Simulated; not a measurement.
# Sn2Mn2Co4, r2SCAN: a self-consistent calculation at fixed positions

Program: an electronic-structure code (development build), plane waves with its own PAW datasets. The cell is a slab in vacuum. It was generated, and needn't be a real material.

## Input

Lengths are in Å, energies in eV and positions fractional. Keys for the starting density, mixing and convergence are left out.

```yaml
crystal:
  lattice:
    - [4.227143, 0.0, 0.0]
    - [-2.120434, -3.713668, 0.0]
    - [0.0, 0.0, 19.836043]
  atoms:
    - { symbol: Sn, position: [0.526192, 0.449424, 0.019432] }
    - { symbol: Sn, position: [0.849085, 0.119333, 0.198994] }
    - { symbol: Mn, position: [0.206664, 0.787152, 0.110691], spin: 4.5 }
    - { symbol: Mn, position: [0.519444, 0.45661, 0.284521], spin: 4.5 }
    - { symbol: Co, position: [0.535511, 0.45751, 0.15416], spin: 3.0 }
    - { symbol: Co, position: [0.842834, 0.123652, 0.328092], spin: 3.0 }
    - { symbol: Co, position: [0.876706, 0.118753, 0.065398], spin: 3.0 }
    - { symbol: Co, position: [0.190889, 0.782919, 0.243469], spin: 3.0 }
kpoints:
  mp_grid: { grid: [5, 5, 1], shift: [0.0, 0.0, 0.0] }
magnetization:
  spin_polarized: true
scf:
  occupations: { method: fermi_dirac }
hamiltonian:
  pseudopotentials: { kind: paw }
  xc: r2scan
basis:
  ecutwfc: 500
```

## Result

- Free energy: -40408.2186 eV per cell, -5051.0273 eV per atom (its zero depends on the PAW datasets)
- Energy extrapolated to zero smearing: -40408.1145 eV per cell
- Valence electrons: 126
- k-points at the start of the run: 13
- Spin: collinear
- Total spin moment of the cell: about 13.1 μB

Electrons near each atom are the smooth valence density's integral over a sphere (radii in Å: Sn 1.40, Mn 1.40, Co 1.39). The spheres may overlap, only waves up to 11 Å⁻¹ are summed, and the values aren't ionic charges. The spin moments are the program's own, from other spheres that don't overlap.

| Atom | Electrons | Spin moment, μB |
|---|---|---|
| Sn 1 | 12.32 | -0.06 |
| Sn 2 | 12.65 | -0.05 |
| Mn 3 | 14.41 | 3.59 |
| Mn 4 | 14.38 | 3.67 |
| Co 5 | 16.80 | 1.29 |
| Co 6 | 16.23 | 1.91 |
| Co 7 | 16.63 | 1.48 |
| Co 8 | 16.67 | 1.44 |

Long-wave Fourier components of the smooth valence density, as its integral over the cell times exp(-iG·r), in electrons:

| h k l | d, Å | Re | Im |
|---|---|---|---|
| 0 0 1 | 19.836 | 44.0 | -91.1 |
| 0 0 2 | 9.918 | -28.6 | -34.3 |
| 0 0 3 | 6.612 | 6.55 | 0.36 |
| 0 0 4 | 4.959 | 6.20 | -25.3 |
| 0 0 5 | 3.967 | -14.7 | -8.51 |
| 0 1 0 | 3.714 | -1.10 | -10.4 |
| 1 -1 0 | 3.677 | 6.35 | 8.12 |
| 1 0 0 | 3.671 | -3.18 | 10.7 |
| 0 1 1 | 3.650 | -9.04 | -2.19 |
| 0 1 -1 | 3.650 | -1.05 | -0.43 |
| 1 -1 1 | 3.615 | 11.1 | -2.56 |
| 1 -1 -1 | 3.615 | 1.33 | -2.18 |
| 1 0 1 | 3.610 | 0.67 | 0.41 |
| 1 0 -1 | 3.610 | -9.85 | -0.71 |

This state isn't known to be the ground state.
